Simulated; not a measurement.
# Si4V4, a composed functional: a self-consistent calculation at fixed positions

Program: an electronic-structure code (development build), plane waves with its own PAW datasets. The cell is a known structure type with other elements put in, then strained and with its atoms displaced. It was generated, and needn't be a real material.

## Input

Lengths are in Å, energies in eV and positions fractional. Keys for the starting density, mixing and convergence are left out.

```yaml
crystal:
  lattice:
    - [7.098695, 0.00321, -0.009186]
    - [0.001579, 3.499721, -0.000576]
    - [-0.006674, -0.000851, 5.154686]
  atoms:
    - { symbol: Si, position: [0.013481, 0.351147, 0.659005] }
    - { symbol: Si, position: [0.470333, 0.783921, 0.127941] }
    - { symbol: Si, position: [0.547817, 0.210959, 0.900877] }
    - { symbol: Si, position: [0.960172, 0.777661, 0.353874] }
    - { symbol: V, position: [0.198173, 0.259921, 0.051616] }
    - { symbol: V, position: [0.31323, 0.858016, 0.6186] }
    - { symbol: V, position: [0.67666, 0.194896, 0.409902] }
    - { symbol: V, position: [0.836551, 0.815033, 0.854864] }
kpoints:
  mp_grid: { grid: [3, 5, 4], shift: [0.5, 0.5, 0.0] }
magnetization:
  spin_polarized: false
scf:
  occupations: { method: fermi_dirac, width: 0.0544 }
  lower_state_search: "off"
hamiltonian:
  pseudopotentials: { kind: paw }
  xc: { exchange: { b88: 0.62, rpw86: 0.38 }, correlation: pbesol }
basis:
  ecutwfc: 420
```

## Result

- Free energy: -14288.7094 eV per cell, -1786.0887 eV per atom (its zero depends on the PAW datasets)
- Energy extrapolated to zero smearing: -14288.6625 eV per cell
- Valence electrons: 68
- k-points at the start of the run: 31
- Spin: not polarised

Electrons near each atom are the smooth valence density's integral over a sphere (radii in Å: Si 1.40, V 1.40). The spheres may overlap, only waves up to 11 Å⁻¹ are summed, and the values aren't ionic charges.

| Atom | Electrons |
|---|---|
| Si 1 | 3.91 |
| Si 2 | 3.94 |
| Si 3 | 4.00 |
| Si 4 | 3.59 |
| V 5 | 12.07 |
| V 6 | 11.94 |
| V 7 | 12.06 |
| V 8 | 12.24 |

Long-wave Fourier components of the smooth valence density, as its integral over the cell times exp(-iG·r), in electrons:

| h k l | d, Å | Re | Im |
|---|---|---|---|
| 1 0 0 | 7.099 | 0.16 | -0.52 |
| 0 0 1 | 5.155 | 0.75 | 6.57 |
| 1 0 -1 | 4.176 | 6.31 | -8.01 |
| 1 0 1 | 4.166 | 8.74 | -1.24 |
| 2 0 0 | 3.549 | -18.0 | 2.05 |
| 0 1 0 | 3.500 | 12.3 | -1.99 |
| 1 1 0 | 3.140 | -4.35 | 3.83 |
| 1 -1 0 | 3.138 | -1.69 | -1.26 |
| 2 0 -1 | 2.927 | 13.8 | 2.78 |
| 2 0 1 | 2.920 | -13.4 | -1.69 |
| 0 1 -1 | 2.896 | 10.1 | -5.63 |
| 0 1 1 | 2.895 | -18.0 | 2.41 |
| 1 1 -1 | 2.683 | -18.5 | 4.04 |
| 1 -1 -1 | 2.681 | 20.0 | 2.19 |

This state isn't known to be the ground state.
